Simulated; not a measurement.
# Cr2O4H2In7, r2SCAN: a self-consistent calculation at fixed positions

Program: an electronic-structure code (development build), plane waves with its own PAW datasets. The cell is a stack of two films. It was generated, and needn't be a real material.

## Input

Lengths are in Å, energies in eV and positions fractional. Keys for the starting density, mixing and convergence are left out.

```yaml
crystal:
  lattice:
    - [3.94273, -0.01699, -0.144415]
    - [-0.842764, -2.925805, 0.086329]
    - [-0.783573, -0.401904, 22.032931]
  atoms:
    - { symbol: Cr, position: [0.43493, 0.943896, 0.025823] }
    - { symbol: Cr, position: [0.331945, 0.376036, 0.156403] }
    - { symbol: O, position: [0.164796, 0.780733, 0.105363] }
    - { symbol: O, position: [0.076901, 0.224752, 0.238008] }
    - { symbol: O, position: [0.609885, 0.485981, 0.080402] }
    - { symbol: O, position: [0.459737, 0.950185, 0.210929] }
    - { symbol: H, position: [0.838358, 0.61136, 0.088657] }
    - { symbol: H, position: [0.73318, 0.057434, 0.219644] }
    - { symbol: In, position: [0.851657, 0.977486, 0.335143] }
    - { symbol: In, position: [0.443167, 0.408313, 0.435324] }
    - { symbol: In, position: [0.02531, 0.767492, 0.533445] }
    - { symbol: In, position: [0.633251, 0.190999, 0.626627] }
    - { symbol: In, position: [0.24968, 0.596704, 0.724626] }
    - { symbol: In, position: [0.822114, 0.983542, 0.828661] }
    - { symbol: In, position: [0.427957, 0.413493, 0.927769] }
kpoints:
  mp_grid: { grid: [5, 6, 1], shift: [0.0, 0.5, 0.0] }
magnetization:
  spin_polarized: false
scf:
  occupations: { method: fermi_dirac, width: 0.0143 }
  lower_state_search: "off"
hamiltonian:
  pseudopotentials: { kind: paw }
  xc: r2scan
basis:
  ecutwfc: 500
```

## Result

- Free energy: -48346.4738 eV per cell, -3223.0983 eV per atom (its zero depends on the PAW datasets)
- Energy extrapolated to zero smearing: -48346.4672 eV per cell
- Valence electrons: 145
- k-points at the start of the run: 15
- Spin: not polarised

Electrons near each atom are the smooth valence density's integral over a sphere (radii in Å: Cr 1.40, O 0.95, H 0.66, In 1.40). The spheres may overlap, only waves up to 11 Å⁻¹ are summed, and the values aren't ionic charges.

| Atom | Electrons |
|---|---|
| Cr 1 | 13.39 |
| Cr 2 | 14.05 |
| O 3 | 5.80 |
| O 4 | 5.55 |
| O 5 | 6.03 |
| O 6 | 5.82 |
| H 7 | 1.43 |
| H 8 | 0.97 |
| In 9 | 11.32 |
| In 10 | 11.46 |
| In 11 | 11.49 |
| In 12 | 11.49 |
| In 13 | 11.44 |
| In 14 | 11.43 |
| In 15 | 11.56 |

Long-wave Fourier components of the smooth valence density, as its integral over the cell times exp(-iG·r), in electrons:

| h k l | d, Å | Re | Im |
|---|---|---|---|
| 0 0 1 | 21.978 | 9.96 | -8.25 |
| 0 0 2 | 10.989 | 3.34 | -13.7 |
| 0 0 3 | 7.326 | -6.04 | -6.12 |
| 0 0 4 | 5.495 | -5.65 | 0.97 |
| 0 0 5 | 4.396 | 1.96 | 1.09 |
| 1 0 0 | 3.788 | -20.7 | -12.5 |
| 1 0 -1 | 3.771 | -11.2 | -14.6 |
| 1 0 1 | 3.697 | -27.1 | -9.48 |
| 0 0 6 | 3.663 | 2.15 | -5.78 |
| 1 0 -2 | 3.649 | -0.08 | -9.79 |
| 1 0 2 | 3.518 | -30.5 | 5.60 |
| 1 0 -3 | 3.449 | -0.43 | 1.24 |
| 1 0 3 | 3.287 | -20.4 | 16.1 |
| 1 0 -4 | 3.209 | -22.0 | 10.3 |

This state isn't known to be the ground state.
